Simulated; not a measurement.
# VF2NaO8Ca2IP, PBE: a self-consistent calculation at fixed positions

Program: an electronic-structure code (development build), plane waves with its own PAW datasets. The cell is a stack of two films. It was generated, and needn't be a real material.

## Input

Lengths are in Å, energies in eV and positions fractional. Keys for the starting density, mixing and convergence are left out.

```yaml
crystal:
  lattice:
    - [4.730359, 0.02406, -0.040623]
    - [-2.405359, -7.734776, 0.057459]
    - [-0.070585, -0.038651, 8.196869]
  atoms:
    - { symbol: V, position: [0.735817, 0.451756, 0.306982] }
    - { symbol: F, position: [0.106672, 0.218331, 0.281179] }
    - { symbol: F, position: [0.366325, 0.702883, 0.338215] }
    - { symbol: Na, position: [0.920304, 0.838522, 0.090468] }
    - { symbol: O, position: [0.130031, 0.270726, 0.110001] }
    - { symbol: O, position: [0.693148, 0.381607, 0.073575] }
    - { symbol: O, position: [0.01329, 0.046203, 0.295858] }
    - { symbol: O, position: [0.43664, 0.856923, 0.316544] }
    - { symbol: O, position: [0.399128, 0.280069, 0.369908] }
    - { symbol: O, position: [0.548108, 0.620696, 0.250556] }
    - { symbol: O, position: [0.087891, 0.624623, 0.247899] }
    - { symbol: O, position: [0.910839, 0.284739, 0.382683] }
    - { symbol: Ca, position: [0.201633, 0.270563, 0.801445] }
    - { symbol: Ca, position: [0.01713, 0.841817, 0.563672] }
    - { symbol: I, position: [0.884414, 0.593094, 0.884314] }
    - { symbol: P, position: [0.610291, 0.059918, 0.67217] }
kpoints:
  mp_grid: { grid: [4, 3, 3], shift: [0.0, 0.5, 0.0] }
magnetization:
  spin_polarized: false
scf:
  occupations: { method: fermi_dirac }
  lower_state_search: "off"
hamiltonian:
  pseudopotentials: { kind: paw }
  xc: pbe
basis:
  ecutwfc: 420
```

## Result

- Free energy: -22421.4235 eV per cell, -1401.3390 eV per atom (its zero depends on the PAW datasets)
- Energy extrapolated to zero smearing: -22421.3023 eV per cell
- Valence electrons: 126
- k-points at the start of the run: 19
- Spin: not polarised

Electrons near each atom are the smooth valence density's integral over a sphere (radii in Å: V 1.40, F 0.96, Na 1.40, O 0.95, Ca 1.40, I 1.40, P 1.39). The spheres may overlap, only waves up to 11 Å⁻¹ are summed, and the values aren't ionic charges.

| Atom | Electrons |
|---|---|
| V 1 | 13.32 |
| F 2 | 7.18 |
| F 3 | 7.44 |
| Na 4 | 8.37 |
| O 5 | 5.54 |
| O 6 | 5.44 |
| O 7 | 5.77 |
| O 8 | 6.14 |
| O 9 | 5.65 |
| O 10 | 5.72 |
| O 11 | 5.70 |
| O 12 | 5.65 |
| Ca 13 | 8.26 |
| Ca 14 | 8.31 |
| I 15 | 15.12 |
| P 16 | 4.13 |

Long-wave Fourier components of the smooth valence density, as its integral over the cell times exp(-iG·r), in electrons:

| h k l | d, Å | Re | Im |
|---|---|---|---|
| 0 0 1 | 8.196 | -0.02 | -38.5 |
| 0 1 0 | 7.722 | -19.1 | -1.14 |
| 0 1 1 | 5.647 | -15.0 | 9.34 |
| 0 1 -1 | 5.594 | -10.5 | -5.75 |
| 1 -1 0 | 4.535 | 10.7 | -16.1 |
| 1 0 0 | 4.510 | 24.8 | 6.19 |
| 0 0 2 | 4.098 | -26.9 | 23.6 |
| 1 -1 -1 | 4.001 | -2.25 | -6.07 |
| 1 0 -1 | 3.974 | 11.2 | 5.08 |
| 1 -1 1 | 3.936 | 14.2 | -11.2 |
| 1 0 1 | 3.929 | 9.66 | 12.3 |
| 0 2 0 | 3.861 | -17.7 | 3.69 |
| 0 1 2 | 3.634 | 12.6 | -12.8 |
| 0 1 -2 | 3.606 | 2.08 | 24.3 |

This state isn't known to be the ground state.
